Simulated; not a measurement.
# Bi2K2F12, a composed functional: a self-consistent calculation at fixed positions

Program: an electronic-structure code (development build), plane waves with its own PAW datasets. The cell matches entry 1537394 of the Crystallography Open Database, at 1.008 times its volume per atom.

## Input

Lengths are in Å, energies in eV and positions fractional. Keys for the starting density, mixing and convergence are left out.

```yaml
crystal:
  lattice:
    - [5.261235, 0.0, 0.0]
    - [0.0, 5.261235, 0.0]
    - [0.0, 0.0, 10.095397]
  atoms:
    - { symbol: Bi, position: [0.0, 0.0, 0.25] }
    - { symbol: Bi, position: [0.0, 0.0, 0.75] }
    - { symbol: K, position: [0.5, 0.5, 0.0] }
    - { symbol: K, position: [0.5, 0.5, 0.5] }
    - { symbol: F, position: [0.29, 0.71, 0.25] }
    - { symbol: F, position: [0.71, 0.71, 0.75] }
    - { symbol: F, position: [0.71, 0.29, 0.25] }
    - { symbol: F, position: [0.29, 0.29, 0.75] }
    - { symbol: F, position: [0.28, 0.13, 0.11] }
    - { symbol: F, position: [0.13, 0.72, 0.89] }
    - { symbol: F, position: [0.72, 0.87, 0.11] }
    - { symbol: F, position: [0.87, 0.28, 0.89] }
    - { symbol: F, position: [0.72, 0.13, 0.61] }
    - { symbol: F, position: [0.87, 0.72, 0.39] }
    - { symbol: F, position: [0.28, 0.87, 0.61] }
    - { symbol: F, position: [0.13, 0.28, 0.39] }
kpoints:
  mp_grid: { grid: [4, 4, 2], shift: [0.0, 0.0, 0.0] }
magnetization:
  spin_polarized: false
scf:
  occupations: { method: fermi_dirac }
  lower_state_search: "off"
hamiltonian:
  pseudopotentials: { kind: paw }
  xc: { exchange: b88, correlation: lyp }
basis:
  ecutwfc: 420
```

## Result

- Free energy: -37666.9169 eV per cell, -2354.1823 eV per atom (its zero depends on the PAW datasets)
- Energy extrapolated to zero smearing: -37666.9137 eV per cell
- Valence electrons: 132
- k-points at the start of the run: 12
- Spin: not polarised

Electrons near each atom are the smooth valence density's integral over a sphere (radii in Å: Bi 1.40, K 1.40, F 0.96). The spheres may overlap, only waves up to 11 Å⁻¹ are summed, and the values aren't ionic charges.

| Atom | Electrons |
|---|---|
| Bi 1 | 12.62 |
| Bi 2 | 12.62 |
| K 3 | 7.85 |
| K 4 | 7.85 |
| F 5 | 6.60 |
| F 6 | 6.60 |
| F 7 | 6.60 |
| F 8 | 6.60 |
| F 9 | 6.62 |
| F 10 | 6.62 |
| F 11 | 6.62 |
| F 12 | 6.62 |
| F 13 | 6.62 |
| F 14 | 6.62 |
| F 15 | 6.62 |
| F 16 | 6.62 |

Long-wave Fourier components of the smooth valence density, as its integral over the cell times exp(-iG·r), in electrons:

| h k l | d, Å | Re | Im |
|---|---|---|---|
| 0 1 0 | 5.261 | 14.9 | 0.00 |
| 1 0 0 | 5.261 | 14.9 | 0.00 |
| 0 0 2 | 5.048 | -24.5 | 0.00 |
| 1 1 0 | 3.720 | 25.7 | 0.00 |
| 1 -1 0 | 3.720 | 25.7 | 0.00 |
| 0 1 2 | 3.642 | -21.8 | -20.5 |
| 0 1 -2 | 3.642 | -21.8 | 20.5 |
| 1 0 2 | 3.642 | -21.8 | 20.5 |
| 1 0 -2 | 3.642 | -21.8 | -20.5 |
| 1 1 1 | 3.491 | 0.00 | -0.58 |
| 1 1 -1 | 3.491 | 0.00 | 0.58 |
| 1 -1 1 | 3.491 | 0.00 | 0.58 |
| 1 -1 -1 | 3.491 | 0.00 | -0.58 |
| 1 1 2 | 2.995 | -7.52 | 0.00 |

This state isn't known to be the ground state.
